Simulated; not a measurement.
# Cs2AuC2, r2SCANh: a self-consistent calculation at fixed positions

Program: an electronic-structure code (development build), plane waves with its own PAW datasets. The cell is a known structure type with other elements put in, then strained and with its atoms displaced. It was generated, and needn't be a real material.

## Input

Lengths are in Å, energies in eV and positions fractional. Keys for the starting density, mixing and convergence are left out.

```yaml
crystal:
  lattice:
    - [2.76407, 4.702762, -0.065805]
    - [-2.81481, 4.732057, -0.013873]
    - [-0.048922, -0.043335, 5.166246]
  atoms:
    - { symbol: Cs, position: [0.328399, 0.332169, 0.264477] }
    - { symbol: Cs, position: [0.655249, 0.693169, 0.723444] }
    - { symbol: Au, position: [0.992615, 0.011813, 0.001556] }
    - { symbol: C, position: [0.022581, 0.982141, 0.402091] }
    - { symbol: C, position: [0.983421, 0.022037, 0.624302] }
kpoints:
  mp_grid: { grid: [2, 2, 2], shift: [0, 0, 0] }
magnetization:
  spin_polarized: false
scf:
  occupations: { method: fermi_dirac }
hamiltonian:
  pseudopotentials: { kind: paw }
  xc: r2scanh
basis:
  ecutwfc: 500
```

## Result

The hybrid ran on the mesh above. Its free energy and density were then corrected to a 4×4×4 mesh, by adding the change that an r2SCAN run showed between the two meshes.

- Free energy: -25036.2412 eV per cell, -5007.2482 eV per atom (its zero depends on the PAW datasets)
- Valence electrons: 45
- k-points at the start of the run: 8
- Spin: not polarised

Electrons near each atom are the smooth valence density's integral over a sphere (radii in Å: Cs 1.40, Au 1.40, C 1.06). The spheres may overlap, only waves up to 11 Å⁻¹ are summed, and the values aren't ionic charges.

| Atom | Electrons |
|---|---|
| Cs 1 | 6.71 |
| Cs 2 | 6.72 |
| Au 3 | 18.20 |
| C 4 | 4.51 |
| C 5 | 4.60 |

Long-wave Fourier components of the smooth valence density, as its integral over the cell times exp(-iG·r), in electrons:

| h k l | d, Å | Re | Im |
|---|---|---|---|
| 0 0 1 | 5.165 | 9.31 | 0.20 |
| 0 1 0 | 4.824 | 17.5 | -0.86 |
| 1 0 0 | 4.779 | 16.4 | 0.31 |
| 1 1 0 | 4.717 | 16.0 | -0.48 |
| 1 0 -1 | 3.552 | 16.9 | 0.61 |
| 0 1 1 | 3.539 | 2.75 | -0.48 |
| 1 1 -1 | 3.513 | 3.11 | -0.06 |
| 0 1 -1 | 3.512 | 16.1 | -2.07 |
| 1 0 1 | 3.465 | 2.51 | 0.41 |
| 1 1 1 | 3.454 | 15.9 | 0.05 |
| 1 -1 0 | 2.789 | 19.8 | 1.92 |
| 1 2 0 | 2.752 | 19.6 | -1.79 |
| 2 1 0 | 2.727 | 19.4 | 0.09 |
| 0 0 2 | 2.583 | 6.94 | -0.60 |

This state isn't known to be the ground state.
